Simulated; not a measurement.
# Ge3Si3Li3, PBE: a self-consistent calculation at fixed positions

Program: an electronic-structure code (development build), plane waves with its own PAW datasets. The cell is a known structure type with other elements put in, then strained and with its atoms displaced. It was generated, and needn't be a real material.

## Input

Lengths are in Å, energies in eV and positions fractional. Keys for the starting density, mixing and convergence are left out.

```yaml
crystal:
  lattice:
    - [2.175157, 3.780913, 0.008189]
    - [-2.177737, 3.782403, 0.012714]
    - [-0.009906, 0.026423, 9.521914]
  atoms:
    - { symbol: Ge, position: [0.996304, 0.021624, 0.985336] }
    - { symbol: Si, position: [0.000947, 0.993263, 0.303924] }
    - { symbol: Si, position: [0.989485, 0.004081, 0.701918] }
    - { symbol: Li, position: [0.333965, 0.334418, 0.50006] }
    - { symbol: Si, position: [0.653638, 0.662299, 0.003] }
    - { symbol: Li, position: [0.356875, 0.299563, 0.158785] }
    - { symbol: Li, position: [0.320396, 0.359782, 0.849072] }
    - { symbol: Ge, position: [0.683454, 0.647947, 0.360211] }
    - { symbol: Ge, position: [0.635753, 0.67096, 0.629183] }
kpoints:
  mp_grid: { grid: [5, 5, 2], shift: [0.5, 0.0, 0.5] }
magnetization:
  spin_polarized: false
scf:
  occupations: { method: fermi_dirac }
  lower_state_search: "off"
hamiltonian:
  pseudopotentials: { kind: paw }
  xc: pbe
basis:
  ecutwfc: 420
```

## Result

- Free energy: -15405.7508 eV per cell, -1711.7501 eV per atom (its zero depends on the PAW datasets)
- Energy extrapolated to zero smearing: -15405.6913 eV per cell
- Valence electrons: 63
- k-points at the start of the run: 25
- Spin: not polarised

Electrons near each atom are the smooth valence density's integral over a sphere (radii in Å: Ge 1.40, Si 1.40, Li 1.40). The spheres may overlap, only waves up to 11 Å⁻¹ are summed, and the values aren't ionic charges.

| Atom | Electrons |
|---|---|
| Ge 1 | 13.02 |
| Si 2 | 3.13 |
| Si 3 | 3.12 |
| Li 4 | 2.62 |
| Si 5 | 3.20 |
| Li 6 | 2.66 |
| Li 7 | 2.67 |
| Ge 8 | 12.98 |
| Ge 9 | 12.94 |

Long-wave Fourier components of the smooth valence density, as its integral over the cell times exp(-iG·r), in electrons:

| h k l | d, Å | Re | Im |
|---|---|---|---|
| 0 0 1 | 9.522 | -2.76 | 0.54 |
| 0 0 2 | 4.761 | 7.98 | 2.11 |
| 1 1 0 | 3.782 | 1.51 | -17.0 |
| 0 1 0 | 3.774 | -1.28 | 13.0 |
| 1 0 0 | 3.772 | -1.39 | 14.6 |
| 1 1 1 | 3.521 | 14.5 | 12.7 |
| 0 1 1 | 3.514 | 15.6 | -10.4 |
| 1 1 -1 | 3.508 | 14.4 | 7.66 |
| 1 0 1 | 3.508 | 17.6 | -10.6 |
| 1 0 -1 | 3.505 | 14.2 | -9.86 |
| 0 1 -1 | 3.503 | 16.2 | -13.7 |
| 0 0 3 | 3.174 | 23.4 | 4.45 |
| 1 1 2 | 2.969 | 7.40 | 1.15 |
| 0 1 2 | 2.964 | 9.02 | -2.58 |

This state isn't known to be the ground state.
